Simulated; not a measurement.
# SbBa2O6Tb, PBE: a self-consistent calculation at fixed positions

Program: an electronic-structure code (development build), plane waves with its own PAW datasets. The cell is a known structure type with other elements put in, then strained and with its atoms displaced. It was generated, and needn't be a real material.

## Input

Lengths are in Å, energies in eV and positions fractional. Keys for the starting density, mixing and convergence are left out.

```yaml
crystal:
  lattice:
    - [0.115699, 4.193734, 4.331436]
    - [4.267277, 0.041985, 4.40515]
    - [4.243304, 4.243474, 0.065959]
  atoms:
    - { symbol: Sb, position: [0.999901, 0.997412, 0.994365] }
    - { symbol: Ba, position: [0.249529, 0.253458, 0.249913] }
    - { symbol: Ba, position: [0.74742, 0.75077, 0.756914] }
    - { symbol: O, position: [0.772687, 0.229007, 0.229902] }
    - { symbol: O, position: [0.236834, 0.761791, 0.235045] }
    - { symbol: O, position: [0.242572, 0.760449, 0.761118] }
    - { symbol: O, position: [0.767774, 0.232835, 0.754227] }
    - { symbol: O, position: [0.230301, 0.245253, 0.752363] }
    - { symbol: O, position: [0.766285, 0.758963, 0.242849] }
    - { symbol: Tb, position: [0.497515, 0.500036, 0.501732] }
kpoints:
  mp_grid: { grid: [4, 4, 4], shift: [0.0, 0.5, 0.5] }
magnetization:
  spin_polarized: false
scf:
  occupations: { method: cold, width: 0.1263 }
  lower_state_search: "off"
hamiltonian:
  pseudopotentials: { kind: paw }
  xc: pbe
basis:
  ecutwfc: 420
```

## Result

- Free energy: -31736.7557 eV per cell, -3173.6756 eV per atom (its zero depends on the PAW datasets)
- Energy extrapolated to zero smearing: -31736.7732 eV per cell
- Valence electrons: 90
- k-points at the start of the run: 32
- Spin: not polarised

Electrons near each atom are the smooth valence density's integral over a sphere (radii in Å: Sb 1.40, Ba 1.40, O 0.95, Tb 1.40). The spheres may overlap, only waves up to 11 Å⁻¹ are summed, and the values aren't ionic charges.

| Atom | Electrons |
|---|---|
| Sb 1 | 13.88 |
| Ba 2 | 7.36 |
| Ba 3 | 7.36 |
| O 4 | 5.71 |
| O 5 | 5.71 |
| O 6 | 5.73 |
| O 7 | 5.72 |
| O 8 | 5.67 |
| O 9 | 5.68 |
| Tb 10 | 17.12 |

Long-wave Fourier components of the smooth valence density, as its integral over the cell times exp(-iG·r), in electrons:

| h k l | d, Å | Re | Im |
|---|---|---|---|
| 1 1 1 | 4.984 | -0.42 | 0.58 |
| 0 1 0 | 4.917 | -1.13 | 0.23 |
| 0 0 1 | 4.884 | -1.24 | 0.60 |
| 1 0 0 | 4.806 | -0.30 | -0.28 |
| 1 1 0 | 4.333 | 24.9 | 0.35 |
| 1 0 1 | 4.197 | 24.8 | 0.45 |
| 0 1 1 | 4.195 | 24.9 | 0.70 |
| 1 2 1 | 3.065 | 18.8 | 0.46 |
| 0 1 -1 | 3.018 | 18.3 | 0.47 |
| 2 1 1 | 3.011 | 18.5 | -0.13 |
| 1 1 2 | 3.000 | 18.2 | -0.39 |
| 1 0 -1 | 2.966 | 18.1 | 0.50 |
| 1 -1 0 | 2.935 | 17.9 | 1.41 |
| 2 2 1 | 2.625 | -3.49 | 0.34 |

A later search on this cell and these settings reached a state 2.6 meV per atom lower, so the state above isn't the ground state.
